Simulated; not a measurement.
# Cd2K4Ni4, r2SCAN: a self-consistent calculation at fixed positions

Program: an electronic-structure code (development build), plane waves with its own PAW datasets. The cell is a known structure type with other elements put in, at an estimated volume. It was generated, and needn't be a real material.

## Input

Lengths are in Å, energies in eV and positions fractional. Keys for the starting density, mixing and convergence are left out.

```yaml
crystal:
  lattice:
    - [7.941775, 0.0, 0.0]
    - [0.0, 7.941775, 0.0]
    - [0.0, 0.0, 4.001454]
  atoms:
    - { symbol: Cd, position: [0.0, 0.0, 0.0] }
    - { symbol: Cd, position: [0.5, 0.5, 0.0] }
    - { symbol: K, position: [0.17621, 0.67621, 0.5] }
    - { symbol: K, position: [0.32379, 0.17621, 0.5] }
    - { symbol: K, position: [0.82379, 0.32379, 0.5] }
    - { symbol: K, position: [0.67621, 0.82379, 0.5] }
    - { symbol: Ni, position: [0.3815, 0.8815, 0.0] }
    - { symbol: Ni, position: [0.1185, 0.3815, 0.0] }
    - { symbol: Ni, position: [0.6185, 0.1185, 0.0] }
    - { symbol: Ni, position: [0.8815, 0.6185, 0.0] }
kpoints:
  mp_grid: { grid: [3, 3, 5], shift: [0.0, 0.0, 0.5] }
magnetization:
  spin_polarized: false
scf:
  occupations: { method: fermi_dirac }
  lower_state_search: "off"
hamiltonian:
  pseudopotentials: { kind: paw }
  xc: r2scan
basis:
  ecutwfc: 500
```

## Result

- Free energy: -46079.3564 eV per cell, -4607.9356 eV per atom (its zero depends on the PAW datasets)
- Energy extrapolated to zero smearing: -46079.1502 eV per cell
- Valence electrons: 148
- k-points at the start of the run: 9
- Spin: not polarised

Electrons near each atom are the smooth valence density's integral over a sphere (radii in Å: Cd 1.40, K 1.40, Ni 1.38). The spheres may overlap, only waves up to 11 Å⁻¹ are summed, and the values aren't ionic charges.

| Atom | Electrons |
|---|---|
| Cd 1 | 18.65 |
| Cd 2 | 18.65 |
| K 3 | 7.95 |
| K 4 | 7.95 |
| K 5 | 7.95 |
| K 6 | 7.95 |
| Ni 7 | 17.20 |
| Ni 8 | 17.20 |
| Ni 9 | 17.20 |
| Ni 10 | 17.20 |

Long-wave Fourier components of the smooth valence density, as its integral over the cell times exp(-iG·r), in electrons:

| h k l | d, Å | Re | Im |
|---|---|---|---|
| 1 1 0 | 5.616 | -6.53 | 0.00 |
| 1 -1 0 | 5.616 | -6.53 | 0.00 |
| 0 0 1 | 4.002 | 67.9 | 0.00 |
| 0 2 0 | 3.971 | 21.6 | 0.00 |
| 2 0 0 | 3.971 | 21.6 | 0.00 |
| 1 2 0 | 3.552 | 23.1 | 0.00 |
| 1 -2 0 | 3.552 | -23.1 | 0.00 |
| 2 1 0 | 3.552 | -23.1 | 0.00 |
| 2 -1 0 | 3.552 | 23.1 | 0.00 |
| 1 1 1 | 3.259 | 2.13 | 0.00 |
| 1 1 -1 | 3.259 | 2.13 | 0.00 |
| 1 -1 1 | 3.259 | 2.13 | 0.00 |
| 1 -1 -1 | 3.259 | 2.13 | 0.00 |
| 0 2 1 | 2.819 | 41.6 | 0.00 |

This state isn't known to be the ground state.
